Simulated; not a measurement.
# Cu2Te2, PBE +U: a self-consistent calculation at fixed positions

Program: an electronic-structure code (development build), plane waves with its own PAW datasets. The cell is a known structure type with other elements put in, at an estimated volume. It was generated, and needn't be a real material.

## Input

Lengths are in Å, energies in eV and positions fractional. Keys for the starting density, mixing and convergence are left out.

```yaml
crystal:
  lattice:
    - [2.89425739, 2.89425739, 0.0]
    - [-2.89425739, 2.89425739, 0.0]
    - [0.0, 0.0, 5.78851478]
  atoms:
    - { symbol: Cu, position: [0.0, 0.0, 0.0], spin: 1.0 }
    - { symbol: Cu, position: [0.5, 0.5, 0.5], spin: 1.0 }
    - { symbol: Te, position: [0.0, 0.0, 0.5] }
    - { symbol: Te, position: [0.5, 0.5, 0.0] }
kpoints:
  mp_grid: { grid: [5, 5, 3], shift: [0.5, 0.5, 0.0] }
magnetization:
  spin_polarized: true
scf:
  occupations: { method: fermi_dirac }
hamiltonian:
  pseudopotentials: { kind: paw }
  xc: pbe
  hubbard:
    projectors: all-electron-ortho-atomic
    sites: [{ species: Cu, l: d, u_eff: 2.23 }]
basis:
  ecutwfc: 420
```

## Result

- Free energy: -27209.1911 eV per cell, -6802.2978 eV per atom (its zero depends on the PAW datasets)
- Energy extrapolated to zero smearing: -27209.1262 eV per cell
- Valence electrons: 70
- k-points at the start of the run: 12
- Spin: collinear, with every site's spin moment under 0.01 μB

Electrons near each atom are the smooth valence density's integral over a sphere (radii in Å: Cu 1.40, Te 1.40). The spheres may overlap, only waves up to 11 Å⁻¹ are summed, and the values aren't ionic charges.

| Atom | Electrons |
|---|---|
| Cu 1 | 18.18 |
| Cu 2 | 18.18 |
| Te 3 | 13.90 |
| Te 4 | 13.90 |

Long-wave Fourier components of the smooth valence density, as the integral over the cell of the density times exp(-iG·r), in electrons:

| h k l | d, Å | Re | Im |
|---|---|---|---|
| 0 1 1 | 3.342 | 10.0 | 0.00 |
| 0 1 -1 | 3.342 | 10.0 | 0.00 |
| 1 0 1 | 3.342 | 10.0 | 0.00 |
| 1 0 -1 | 3.342 | 10.0 | 0.00 |
| 0 0 2 | 2.894 | 46.6 | 0.00 |
| 1 1 0 | 2.894 | 46.7 | 0.00 |
| 1 -1 0 | 2.894 | 46.7 | 0.00 |
| 0 2 0 | 2.046 | 35.6 | 0.00 |
| 1 1 2 | 2.046 | 35.6 | 0.00 |
| 1 1 -2 | 2.046 | 35.6 | 0.00 |
| 1 -1 2 | 2.046 | 35.6 | 0.00 |
| 1 -1 -2 | 2.046 | 35.6 | 0.00 |
| 2 0 0 | 2.046 | 35.6 | 0.00 |
| 0 1 3 | 1.745 | 10.5 | 0.00 |

This state isn't known to be the ground state.
